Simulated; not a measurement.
# Hg2Sn2Au4S8, a composed functional: a self-consistent calculation at fixed positions

Program: an electronic-structure code (development build), plane waves with its own PAW datasets. The cell is a slab in vacuum. It was generated, and needn't be a real material.

## Input

Lengths are in Å, energies in eV and positions fractional. Keys for the starting density, mixing and convergence are left out.

```yaml
crystal:
  lattice:
    - [5.806235, 0.0, 0.0]
    - [-0.056196, 5.865134, 0.0]
    - [0.0, 0.0, 18.404252]
  atoms:
    - { symbol: Hg, position: [0.134495, 0.208778, 0.114178] }
    - { symbol: Hg, position: [0.713264, 0.741647, 0.429558] }
    - { symbol: Sn, position: [0.701145, 0.673164, 0.128225] }
    - { symbol: Sn, position: [0.202948, 0.200232, 0.423125] }
    - { symbol: Au, position: [0.667488, 0.196941, 0.273325] }
    - { symbol: Au, position: [0.182332, 0.677436, 0.588028] }
    - { symbol: Au, position: [0.228538, 0.668819, 0.265061] }
    - { symbol: Au, position: [0.652242, 0.205155, 0.577393] }
    - { symbol: S, position: [0.895862, 0.897169, 0.19559] }
    - { symbol: S, position: [0.43306, 0.440894, 0.505994] }
    - { symbol: S, position: [0.457719, 0.908703, 0.034589] }
    - { symbol: S, position: [0.982419, 0.42699, 0.345505] }
    - { symbol: S, position: [0.462487, 0.469171, 0.203174] }
    - { symbol: S, position: [0.938501, 0.922259, 0.510016] }
    - { symbol: S, position: [0.92376, 0.497922, 0.033188] }
    - { symbol: S, position: [0.383246, 0.944351, 0.345951] }
kpoints:
  mp_grid: { grid: [3, 3, 1], shift: [0.5, 0.0, 0.0] }
magnetization:
  spin_polarized: false
scf:
  occupations: { method: fermi_dirac, width: 0.0194 }
  lower_state_search: "off"
hamiltonian:
  pseudopotentials: { kind: paw }
  xc: { exchange: r2scan, correlation: pbe }
basis:
  ecutwfc: 500
```

## Result

- Free energy: -99617.6167 eV per cell, -6226.1010 eV per atom (its zero depends on the PAW datasets)
- Energy extrapolated to zero smearing: -99617.6125 eV per cell
- Valence electrons: 192
- k-points at the start of the run: 5
- Spin: not polarised

Electrons near each atom are the smooth valence density's integral over a sphere (radii in Å: Hg 1.40, Sn 1.40, Au 1.40, S 1.32). The spheres may overlap, only waves up to 11 Å⁻¹ are summed, and the values aren't ionic charges.

| Atom | Electrons |
|---|---|
| Hg 1 | 18.38 |
| Hg 2 | 18.59 |
| Sn 3 | 12.57 |
| Sn 4 | 12.30 |
| Au 5 | 17.82 |
| Au 6 | 17.70 |
| Au 7 | 18.12 |
| Au 8 | 17.76 |
| S 9 | 5.58 |
| S 10 | 5.44 |
| S 11 | 5.04 |
| S 12 | 5.40 |
| S 13 | 5.82 |
| S 14 | 5.45 |
| S 15 | 5.19 |
| S 16 | 5.48 |

Long-wave Fourier components of the smooth valence density, as its integral over the cell times exp(-iG·r), in electrons:

| h k l | d, Å | Re | Im |
|---|---|---|---|
| 0 0 1 | 18.404 | -45.6 | -79.0 |
| 0 0 2 | 9.202 | 13.1 | -30.5 |
| 0 0 3 | 6.135 | -13.0 | 12.2 |
| 0 1 0 | 5.865 | -5.27 | 2.18 |
| 1 0 0 | 5.806 | -1.30 | 0.25 |
| 0 1 1 | 5.588 | -2.13 | -4.36 |
| 0 1 -1 | 5.588 | -0.38 | -7.55 |
| 1 0 1 | 5.537 | 9.73 | -3.66 |
| 1 0 -1 | 5.537 | 8.39 | -4.11 |
| 0 1 2 | 4.946 | -1.58 | 7.96 |
| 0 1 -2 | 4.946 | 9.61 | -3.98 |
| 1 0 2 | 4.910 | -0.61 | -1.34 |
| 1 0 -2 | 4.910 | 9.38 | 12.2 |
| 0 0 4 | 4.601 | -10.6 | -24.2 |

This state isn't known to be the ground state.
